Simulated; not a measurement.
# SnNi2Cu, r2SCAN +U: a self-consistent calculation at fixed positions

Program: an electronic-structure code (development build), plane waves with its own PAW datasets. The cell is a slab in vacuum. It was generated, and needn't be a real material.

## Input

Lengths are in Å, energies in eV and positions fractional. Keys for the starting density, mixing and convergence are left out.

```yaml
crystal:
  lattice:
    - [4.170694, 0.0, 0.0]
    - [2.087076, -3.611467, 0.0]
    - [0.0, 0.0, 19.51384472]
  atoms:
    - { symbol: Sn, position: [0.698067, 0.711657, 0.54622458], spin: 0.0 }
    - { symbol: Ni, position: [0.373407, 0.403762, 0.48336883], spin: 2.0 }
    - { symbol: Ni, position: [0.074503, 0.015423, 0.56441183], spin: 2.0 }
    - { symbol: Cu, position: [0.995984, 0.09348, 0.43558818], spin: 1.0 }
kpoints:
  mp_grid: { grid: [5, 5, 1], shift: [0.0, 0.0, 0.0] }
magnetization:
  spin_polarized: true
scf:
  occupations: { method: gaussian, width: 0.0864 }
hamiltonian:
  pseudopotentials: { kind: paw }
  xc: r2scan
  hubbard:
    projectors: all-electron-ortho-atomic
    sites:
      - { species: Cu, l: d, u: 3.02, j: 0.97 }
      - { species: Ni, l: d, u: 3.89, j: 0.74 }
efield:
  axis: 3
  dipole_correction: true
basis:
  ecutwfc: 500
```

## Result

- Free energy: -24354.3950 eV per cell, -6088.5987 eV per atom (its zero depends on the PAW datasets)
- Energy extrapolated to zero smearing: -24354.3946 eV per cell
- Valence electrons: 69
- k-points at the start of the run: 13
- Spin: collinear
- Total spin moment of the cell: about 0.9 μB

Electrons near each atom are the smooth valence density's integral over a sphere (radii in Å: Sn 1.40, Ni 1.38, Cu 1.40). The spheres may overlap, only waves up to 11 Å⁻¹ are summed, and the values aren't ionic charges. The spin moments are the program's own, from other spheres that don't overlap.

| Atom | Electrons | Spin moment, μB |
|---|---|---|
| Sn 1 | 12.46 | -0.01 |
| Ni 2 | 17.40 | 0.98 |
| Ni 3 | 17.82 | -0.03 |
| Cu 4 | 18.29 | 0.00 |

Long-wave Fourier components of the smooth valence density, as its integral over the cell times exp(-iG·r), in electrons:

| h k l | d, Å | Re | Im |
|---|---|---|---|
| 0 0 1 | 19.514 | -64.7 | 1.70 |
| 0 0 2 | 9.757 | 52.9 | -2.90 |
| 0 0 3 | 6.505 | -36.0 | 3.27 |
| 0 0 4 | 4.878 | 17.5 | -2.74 |
| 0 0 5 | 3.903 | -0.68 | 1.47 |
| 1 1 0 | 3.613 | 20.3 | -6.82 |
| 0 1 0 | 3.611 | 13.4 | -9.36 |
| 1 0 0 | 3.611 | 15.6 | -7.92 |
| 1 1 1 | 3.552 | -15.8 | 2.58 |
| 1 1 -1 | 3.552 | -21.3 | 8.10 |
| 0 1 1 | 3.551 | -17.6 | 10.1 |
| 0 1 -1 | 3.551 | -5.07 | 7.61 |
| 1 0 1 | 3.551 | -14.2 | 6.96 |
| 1 0 -1 | 3.551 | -12.6 | 8.48 |

This state isn't known to be the ground state.
